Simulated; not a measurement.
# O2Na5SNi, a composed functional: a self-consistent calculation at fixed positions

Program: an electronic-structure code (development build), plane waves with its own PAW datasets. The cell matches entry 1534550 of the Crystallography Open Database, at 0.977 times its volume per atom.

## Input

Lengths are in Å, energies in eV and positions fractional. Keys for the starting density, mixing and convergence are left out.

```yaml
crystal:
  lattice:
    - [4.54679622, 0.0, 0.0]
    - [0.0, 4.54679622, 0.0]
    - [0.0, 0.0, 8.07903611]
  atoms:
    - { symbol: O, position: [0.0, 0.0, 0.2191] }
    - { symbol: O, position: [0.0, 0.0, 0.7809] }
    - { symbol: Na, position: [0.0, 0.5, 0.2575] }
    - { symbol: Na, position: [0.5, 0.0, 0.2575] }
    - { symbol: Na, position: [0.0, 0.5, 0.7425] }
    - { symbol: Na, position: [0.5, 0.0, 0.7425] }
    - { symbol: S, position: [0.5, 0.5, 0.5] }
    - { symbol: Na, position: [0.0, 0.0, 0.5] }
    - { symbol: Ni, position: [0.0, 0.0, 0.0] }
kpoints:
  mp_grid: { grid: [4, 4, 3], shift: [0.0, 0.0, 0.5] }
magnetization:
  spin_polarized: false
scf:
  occupations: { method: fermi_dirac }
  lower_state_search: "off"
hamiltonian:
  pseudopotentials: { kind: paw }
  xc: { exchange: { pbe: 0.79, rpw86: 0.21 }, correlation: lyp }
basis:
  ecutwfc: 420
```

## Result

- Free energy: -15343.2356 eV per cell, -1704.8040 eV per atom (its zero depends on the PAW datasets)
- Energy extrapolated to zero smearing: -15343.1240 eV per cell
- Valence electrons: 81
- k-points at the start of the run: 12
- Spin: not polarised

Electrons near each atom are the smooth valence density's integral over a sphere (radii in Å: O 0.95, Na 1.40, S 1.32, Ni 1.38). The spheres may overlap, only waves up to 11 Å⁻¹ are summed, and the values aren't ionic charges.

| Atom | Electrons |
|---|---|
| O 1 | 5.69 |
| O 2 | 5.69 |
| Na 3 | 8.41 |
| Na 4 | 8.41 |
| Na 5 | 8.41 |
| Na 6 | 8.41 |
| S 7 | 5.28 |
| Na 8 | 8.40 |
| Ni 9 | 18.26 |

Long-wave Fourier components of the smooth valence density, as its integral over the cell times exp(-iG·r), in electrons:

| h k l | d, Å | Re | Im |
|---|---|---|---|
| 0 0 1 | 8.079 | 3.89 | 0.00 |
| 0 1 0 | 4.547 | 29.9 | 0.00 |
| 1 0 0 | 4.547 | 29.9 | 0.00 |
| 0 0 2 | 4.040 | -12.6 | 0.00 |
| 0 1 1 | 3.962 | 13.8 | 0.00 |
| 0 1 -1 | 3.962 | 13.8 | 0.00 |
| 1 0 1 | 3.962 | 13.8 | 0.00 |
| 1 0 -1 | 3.962 | 13.8 | 0.00 |
| 1 1 0 | 3.215 | 5.91 | 0.00 |
| 1 -1 0 | 3.215 | 5.91 | 0.00 |
| 0 1 2 | 3.020 | 9.00 | 0.00 |
| 0 1 -2 | 3.020 | 9.00 | 0.00 |
| 1 0 2 | 3.020 | 9.00 | 0.00 |
| 1 0 -2 | 3.020 | 9.00 | 0.00 |

This state isn't known to be the ground state.
